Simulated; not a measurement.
# O6Bi4, PBE: a self-consistent calculation at fixed positions

Program: an electronic-structure code (development build), plane waves with its own PAW datasets. The cell is a known structure type with other elements put in, at an estimated volume. It was generated, and needn't be a real material.

## Input

Lengths are in Å, energies in eV and positions fractional. Keys for the starting density, mixing and convergence are left out.

```yaml
crystal:
  lattice:
    - [5.191468, 3.019503, 0.0]
    - [5.191468, -3.019503, 0.0]
    - [1.535057, -3.019503, -5.610299]
  atoms:
    - { symbol: O, position: [0.438, 0.503, 0.245] }
    - { symbol: O, position: [0.752, 0.807, 0.255] }
    - { symbol: O, position: [0.562, 0.497, 0.755] }
    - { symbol: O, position: [0.248, 0.193, 0.745] }
    - { symbol: O, position: [0.941, 0.809, 0.75] }
    - { symbol: O, position: [0.059, 0.191, 0.25] }
    - { symbol: Bi, position: [0.727, 0.7701, 0.9553] }
    - { symbol: Bi, position: [0.7746, 0.2283, 0.5447] }
    - { symbol: Bi, position: [0.273, 0.2299, 0.0447] }
    - { symbol: Bi, position: [0.2254, 0.7717, 0.4553] }
kpoints:
  mp_grid: { grid: [4, 4, 3], shift: [0.0, 0.0, 0.0] }
magnetization:
  spin_polarized: false
scf:
  occupations: { method: tetrahedron }
  lower_state_search: "off"
hamiltonian:
  pseudopotentials: { kind: paw }
  xc: pbe
basis:
  ecutwfc: 420
```

## Result

- Free energy: -52977.4550 eV per cell, -5297.7455 eV per atom (its zero depends on the PAW datasets)
- Valence electrons: 96
- k-points at the start of the run: 26
- Spin: not polarised

Electrons near each atom are the smooth valence density's integral over a sphere (radii in Å: O 0.95, Bi 1.40). The spheres may overlap, only waves up to 11 Å⁻¹ are summed, and the values aren't ionic charges.

| Atom | Electrons |
|---|---|
| O 1 | 5.56 |
| O 2 | 5.56 |
| O 3 | 5.56 |
| O 4 | 5.56 |
| O 5 | 5.91 |
| O 6 | 5.91 |
| Bi 7 | 13.11 |
| Bi 8 | 13.11 |
| Bi 9 | 13.11 |
| Bi 10 | 13.11 |

Long-wave Fourier components of the smooth valence density, as its integral over the cell times exp(-iG·r), in electrons:

| h k l | d, Å | Re | Im |
|---|---|---|---|
| 0 1 1 | 4.961 | -0.30 | 0.00 |
| 1 0 0 | 4.961 | 0.30 | 0.00 |
| 1 0 -1 | 4.471 | 2.20 | 0.00 |
| 0 1 0 | 4.471 | 2.20 | 0.00 |
| 1 1 1 | 4.349 | -42.3 | 0.00 |
| 1 1 -1 | 3.325 | -30.3 | 0.00 |
| 0 1 2 | 3.248 | -12.2 | 0.00 |
| 1 0 1 | 3.248 | -12.2 | 0.00 |
| 1 -1 -1 | 3.019 | 18.0 | 0.00 |
| 1 2 1 | 3.001 | -7.60 | 0.00 |
| 2 1 0 | 3.001 | -7.60 | 0.00 |
| 0 1 -1 | 2.852 | -0.51 | 0.00 |
| 1 0 -2 | 2.852 | 0.51 | 0.00 |
| 0 0 2 | 2.805 | -1.08 | 0.00 |

This state isn't known to be the ground state.
